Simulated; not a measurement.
# Dy2H6B6, r2SCAN: a self-consistent calculation at fixed positions

Program: an electronic-structure code (development build), plane waves with its own PAW datasets. The cell is a known structure type with other elements put in, at an estimated volume. It was generated, and needn't be a real material.

## Input

Lengths are in Å, energies in eV and positions fractional. Keys for the starting density, mixing and convergence are left out.

```yaml
crystal:
  lattice:
    - [6.182067, 0.0, 0.0]
    - [-3.091033, 5.353831, 0.0]
    - [0.0, 0.0, 3.517858]
  atoms:
    - { symbol: Dy, position: [0.33333, 0.66667, 0.25] }
    - { symbol: Dy, position: [0.66666, 0.33333, 0.75] }
    - { symbol: H, position: [0.29, 0.15, 0.25] }
    - { symbol: H, position: [0.14, 0.29, 0.75] }
    - { symbol: H, position: [0.85, 0.14, 0.25] }
    - { symbol: H, position: [0.71, 0.85, 0.75] }
    - { symbol: H, position: [0.86, 0.71, 0.25] }
    - { symbol: H, position: [0.15, 0.86, 0.75] }
    - { symbol: B, position: [0.3947, 0.3109, 0.25] }
    - { symbol: B, position: [0.0838, 0.3947, 0.75] }
    - { symbol: B, position: [0.6891, 0.0838, 0.25] }
    - { symbol: B, position: [0.6053, 0.6891, 0.75] }
    - { symbol: B, position: [0.9162, 0.6053, 0.25] }
    - { symbol: B, position: [0.3109, 0.9162, 0.75] }
kpoints:
  mp_grid: { grid: [4, 4, 5], shift: [0.0, 0.0, 0.0] }
magnetization:
  spin_polarized: false
scf:
  occupations: { method: methfessel_paxton, width: 0.0564 }
hamiltonian:
  pseudopotentials: { kind: paw }
  xc: r2scan
basis:
  ecutwfc: 500
```

## Result

- Free energy: -22231.7006 eV per cell, -1587.9786 eV per atom (its zero depends on the PAW datasets)
- Energy extrapolated to zero smearing: -22231.6995 eV per cell
- Valence electrons: 64
- k-points at the start of the run: 42 (the crystal's symmetry wasn't imposed)
- Spin: not polarised

Electrons near each atom are the smooth valence density's integral over a sphere (radii in Å: Dy 1.40, H 0.66, B 1.15). The spheres may overlap, only waves up to 11 Å⁻¹ are summed, and the values aren't ionic charges.

| Atom | Electrons |
|---|---|
| Dy 1 | 18.50 |
| Dy 2 | 18.50 |
| H 3 | 1.09 |
| H 4 | 1.09 |
| H 5 | 1.09 |
| H 6 | 1.09 |
| H 7 | 1.09 |
| H 8 | 1.09 |
| B 9 | 3.18 |
| B 10 | 3.18 |
| B 11 | 3.18 |
| B 12 | 3.18 |
| B 13 | 3.18 |
| B 14 | 3.18 |

Long-wave Fourier components of the smooth valence density, as its integral over the cell times exp(-iG·r), in electrons:

| h k l | d, Å | Re | Im |
|---|---|---|---|
| 0 1 0 | 5.354 | -16.6 | 0.00 |
| 1 0 0 | 5.354 | -16.6 | 0.00 |
| 1 -1 0 | 5.354 | -16.6 | 0.00 |
| 1 1 0 | 3.091 | 21.4 | 0.00 |
| 1 -2 0 | 3.091 | 21.5 | 0.00 |
| 2 -1 0 | 3.091 | 21.5 | 0.00 |
| 0 1 1 | 2.940 | 18.4 | 0.00 |
| 0 1 -1 | 2.940 | -18.3 | 0.00 |
| 1 0 1 | 2.940 | -18.3 | 0.00 |
| 1 0 -1 | 2.940 | 18.3 | 0.00 |
| 1 -1 1 | 2.940 | 18.3 | 0.00 |
| 1 -1 -1 | 2.940 | -18.4 | 0.00 |
| 0 2 0 | 2.677 | -13.0 | 0.00 |
| 2 0 0 | 2.677 | -13.0 | 0.00 |

This state isn't known to be the ground state.
